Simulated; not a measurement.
# Ge7O16, PBE +U: a self-consistent calculation at fixed positions

Program: an electronic-structure code (development build), plane waves with its own PAW datasets. The cell is a crystal's, with a point defect. It was generated, and needn't be a real material.

## Input

Lengths are in Å, energies in eV and positions fractional. Keys for the starting density, mixing and convergence are left out.

```yaml
crystal:
  lattice:
    - [4.43872126, 4.43872126, 0.0]
    - [-4.43872126, 4.43872126, 0.0]
    - [0.0, 0.0, 5.85911206]
  atoms:
    - { symbol: Ge, position: [0.0, 0.0, 0.5] }
    - { symbol: Ge, position: [0.5, 0.5, 0.0] }
    - { symbol: Ge, position: [0.5, 0.5, 0.5] }
    - { symbol: Ge, position: [0.5, 0.0, 0.25] }
    - { symbol: Ge, position: [0.5, 0.0, 0.75] }
    - { symbol: Ge, position: [0.0, 0.5, 0.25] }
    - { symbol: Ge, position: [0.0, 0.5, 0.75] }
    - { symbol: O, position: [0.324420101, 0.0, 0.0] }
    - { symbol: O, position: [0.304, 0.0, 0.5] }
    - { symbol: O, position: [0.804, 0.5, 0.0] }
    - { symbol: O, position: [0.804, 0.5, 0.5] }
    - { symbol: O, position: [0.675579899, 0.0, 0.0] }
    - { symbol: O, position: [0.696, 0.0, 0.5] }
    - { symbol: O, position: [0.196, 0.5, 0.0] }
    - { symbol: O, position: [0.196, 0.5, 0.5] }
    - { symbol: O, position: [0.5, 0.696, 0.25] }
    - { symbol: O, position: [0.5, 0.696, 0.75] }
    - { symbol: O, position: [0.0, 0.209133654, 0.26675211] }
    - { symbol: O, position: [0.0, 0.209133654, 0.73324789], spin: 1.0 }
    - { symbol: O, position: [0.5, 0.304, 0.25] }
    - { symbol: O, position: [0.5, 0.304, 0.75] }
    - { symbol: O, position: [0.0, 0.790866346, 0.26675211] }
    - { symbol: O, position: [0.0, 0.790866346, 0.73324789] }
kpoints:
  mp_grid: { grid: [3, 3, 3], shift: [0.5, 0.5, 0.5] }
magnetization:
  spin_polarized: true
scf:
  occupations: { method: gaussian, width: 0.0519 }
hamiltonian:
  pseudopotentials: { kind: paw }
  xc: pbe
  hubbard:
    projectors: all-electron-ortho-atomic
    sites: [{ species: O, l: p, u_eff: 5.57 }]
basis:
  ecutwfc: 420
total_charge: -3
```

## Result

- Free energy: -39073.1751 eV per cell, -1698.8337 eV per atom (its zero depends on the PAW datasets)
- Energy extrapolated to zero smearing: -39073.1751 eV per cell
- Valence electrons: 197
- k-points at the start of the run: 10
- Spin: collinear
- Total spin moment of the cell: about 1.0 μB

Electrons near each atom are the smooth valence density's integral over a sphere (radii in Å: Ge 1.40, O 0.95). The spheres may overlap, only waves up to 11 Å⁻¹ are summed, and the values aren't ionic charges. The spin moments are the program's own, from other spheres that don't overlap.

| Atom | Electrons | Spin moment, μB |
|---|---|---|
| Ge 1 | 14.30 | 0.00 |
| Ge 2 | 14.22 | 0.00 |
| Ge 3 | 14.25 | 0.00 |
| Ge 4 | 14.53 | -0.01 |
| Ge 5 | 14.53 | -0.01 |
| Ge 6 | 14.55 | 0.00 |
| Ge 7 | 14.55 | 0.00 |
| O 8 | 5.73 | 0.44 |
| O 9 | 5.90 | 0.00 |
| O 10 | 5.90 | 0.00 |
| O 11 | 5.91 | 0.00 |
| O 12 | 5.73 | 0.44 |
| O 13 | 5.90 | 0.00 |
| O 14 | 5.90 | 0.00 |
| O 15 | 5.91 | 0.00 |
| O 16 | 5.91 | -0.01 |
| O 17 | 5.91 | -0.01 |
| O 18 | 5.84 | 0.02 |
| O 19 | 5.84 | 0.02 |
| O 20 | 5.91 | -0.01 |
| O 21 | 5.91 | -0.01 |
| O 22 | 5.84 | 0.02 |
| O 23 | 5.84 | 0.02 |

Long-wave Fourier components of the smooth valence density, as its integral over the cell times exp(-iG·r), in electrons:

| h k l | d, Å | Re | Im |
|---|---|---|---|
| 0 1 0 | 6.277 | -14.0 | 0.00 |
| 1 0 0 | 6.277 | -13.0 | 0.00 |
| 0 0 1 | 5.859 | -14.5 | 0.00 |
| 1 1 0 | 4.439 | -13.9 | 0.00 |
| 1 -1 0 | 4.439 | -13.9 | 0.00 |
| 0 1 1 | 4.283 | -11.5 | 0.00 |
| 0 1 -1 | 4.283 | -11.5 | 0.00 |
| 1 0 1 | 4.283 | -14.4 | 0.00 |
| 1 0 -1 | 4.283 | -14.4 | 0.00 |
| 1 1 1 | 3.538 | -11.8 | 0.00 |
| 1 1 -1 | 3.538 | -11.8 | 0.00 |
| 1 -1 1 | 3.538 | -11.8 | 0.00 |
| 1 -1 -1 | 3.538 | -11.8 | 0.00 |
| 0 2 0 | 3.139 | 73.2 | 0.00 |

This state isn't known to be the ground state.
